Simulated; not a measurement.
# B2Br6, r2SCAN: a self-consistent calculation at fixed positions

Program: an electronic-structure code (development build), plane waves with its own PAW datasets. The cell is a known structure type with other elements put in, then strained and with its atoms displaced. It was generated, and needn't be a real material.

## Input

Lengths are in Å, energies in eV and positions fractional. Keys for the starting density, mixing and convergence are left out.

```yaml
crystal:
  lattice:
    - [6.573379, -0.022837, 0.011669]
    - [-3.306467, 5.721467, -0.000957]
    - [0.012549, 0.006057, 7.050049]
  atoms:
    - { symbol: B, position: [0.337887, 0.654488, 0.248955] }
    - { symbol: B, position: [0.668708, 0.330761, 0.755156] }
    - { symbol: Br, position: [0.324131, 0.999607, 0.237741] }
    - { symbol: Br, position: [0.343473, 0.337792, 0.754283] }
    - { symbol: Br, position: [0.000239, 0.320848, 0.243978] }
    - { symbol: Br, position: [0.66879, 0.005413, 0.751891] }
    - { symbol: Br, position: [0.660023, 0.672974, 0.254475] }
    - { symbol: Br, position: [0.014992, 0.680205, 0.749899] }
kpoints:
  mp_grid: { grid: [3, 3, 3], shift: [0.5, 0.5, 0.0] }
magnetization:
  spin_polarized: false
scf:
  occupations: { method: fermi_dirac }
  lower_state_search: "off"
hamiltonian:
  pseudopotentials: { kind: paw }
  xc: r2scan
basis:
  ecutwfc: 500
```

## Result

- Free energy: -17071.0485 eV per cell, -2133.8811 eV per atom (its zero depends on the PAW datasets)
- Energy extrapolated to zero smearing: -17071.0485 eV per cell
- Valence electrons: 48
- k-points at the start of the run: 14
- Spin: not polarised

Electrons near each atom are the smooth valence density's integral over a sphere (radii in Å: B 1.15, Br 1.40). The spheres may overlap, only waves up to 11 Å⁻¹ are summed, and the values aren't ionic charges.

| Atom | Electrons |
|---|---|
| B 1 | 2.21 |
| B 2 | 2.18 |
| Br 3 | 5.94 |
| Br 4 | 5.99 |
| Br 5 | 5.97 |
| Br 6 | 5.99 |
| Br 7 | 6.03 |
| Br 8 | 5.95 |

Long-wave Fourier components of the smooth valence density, as its integral over the cell times exp(-iG·r), in electrons:

| h k l | d, Å | Re | Im |
|---|---|---|---|
| 0 0 1 | 7.050 | 0.83 | 0.02 |
| 1 -1 0 | 5.714 | -1.58 | 0.34 |
| 0 1 0 | 5.710 | -1.38 | -0.09 |
| 1 0 0 | 5.680 | -2.30 | -0.59 |
| 1 -1 1 | 4.444 | 3.52 | -1.00 |
| 0 1 1 | 4.441 | 3.17 | -0.54 |
| 1 -1 -1 | 4.434 | -4.14 | 0.67 |
| 0 1 -1 | 4.433 | -2.58 | -0.27 |
| 1 0 1 | 4.432 | -3.19 | -0.64 |
| 1 0 -1 | 4.415 | 3.09 | -0.26 |
| 0 0 2 | 3.525 | -24.4 | -0.27 |
| 1 -2 0 | 3.304 | -7.77 | -0.48 |
| 2 -1 0 | 3.287 | -8.42 | -0.18 |
| 1 1 0 | 3.284 | -6.06 | 0.32 |

This state isn't known to be the ground state.
